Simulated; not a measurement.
# Hg6Si2, r2SCAN: a self-consistent calculation at fixed positions

Program: an electronic-structure code (development build), plane waves with its own PAW datasets. The cell is a known structure type with other elements put in, at an estimated volume. It was generated, and needn't be a real material.

## Input

Lengths are in Å, energies in eV and positions fractional. Keys for the starting density, mixing and convergence are left out.

```yaml
crystal:
  lattice:
    - [3.141886, 5.418376, 0.0]
    - [3.141886, -5.418376, 0.0]
    - [2.25525, 0.0, -6.744934]
  atoms:
    - { symbol: Hg, position: [0.7416, 0.7416, 0.7428] }
    - { symbol: Hg, position: [0.2584, 0.2584, 0.2572] }
    - { symbol: Hg, position: [0.42083, 0.10837, 0.7701] }
    - { symbol: Hg, position: [0.89163, 0.57917, 0.2299] }
    - { symbol: Hg, position: [0.57917, 0.89163, 0.2299] }
    - { symbol: Hg, position: [0.10837, 0.42083, 0.7701] }
    - { symbol: Si, position: [0.4523, 0.4523, 0.6622] }
    - { symbol: Si, position: [0.5477, 0.5477, 0.3378] }
kpoints:
  mp_grid: { grid: [4, 4, 3], shift: [0.5, 0.5, 0.0] }
magnetization:
  spin_polarized: false
scf:
  occupations: { method: fermi_dirac }
  lower_state_search: "off"
hamiltonian:
  pseudopotentials: { kind: paw }
  xc: r2scan
basis:
  ecutwfc: 500
```

## Result

- Free energy: -84233.5587 eV per cell, -10529.1948 eV per atom (its zero depends on the PAW datasets)
- Energy extrapolated to zero smearing: -84233.4977 eV per cell
- Valence electrons: 128
- k-points at the start of the run: 16
- Spin: not polarised

Electrons near each atom are the smooth valence density's integral over a sphere (radii in Å: Hg 1.40, Si 1.40). The spheres may overlap, only waves up to 11 Å⁻¹ are summed, and the values aren't ionic charges.

| Atom | Electrons |
|---|---|
| Hg 1 | 18.77 |
| Hg 2 | 18.77 |
| Hg 3 | 18.77 |
| Hg 4 | 18.77 |
| Hg 5 | 18.77 |
| Hg 6 | 18.77 |
| Si 7 | 5.44 |
| Si 8 | 5.44 |

Long-wave Fourier components of the smooth valence density, as its integral over the cell times exp(-iG·r), in electrons:

| h k l | d, Å | Re | Im |
|---|---|---|---|
| 0 0 1 | 6.745 | 4.16 | 0.00 |
| 1 -1 0 | 5.418 | 13.4 | 0.00 |
| 0 1 0 | 5.222 | -10.3 | 0.00 |
| 1 0 0 | 5.222 | -10.3 | 0.00 |
| 0 1 1 | 4.829 | 6.71 | 0.00 |
| 1 0 1 | 4.829 | 6.71 | 0.00 |
| 1 -1 -1 | 4.224 | -6.67 | 0.00 |
| 1 -1 1 | 4.224 | -6.67 | 0.00 |
| 1 0 -1 | 3.665 | -2.34 | 0.00 |
| 0 1 -1 | 3.665 | -2.34 | 0.00 |
| 0 0 2 | 3.373 | -81.3 | 0.00 |
| 0 1 2 | 3.278 | 14.4 | 0.00 |
| 1 0 2 | 3.278 | 14.4 | 0.00 |
| 1 1 1 | 3.115 | -14.1 | 0.00 |

This state isn't known to be the ground state.
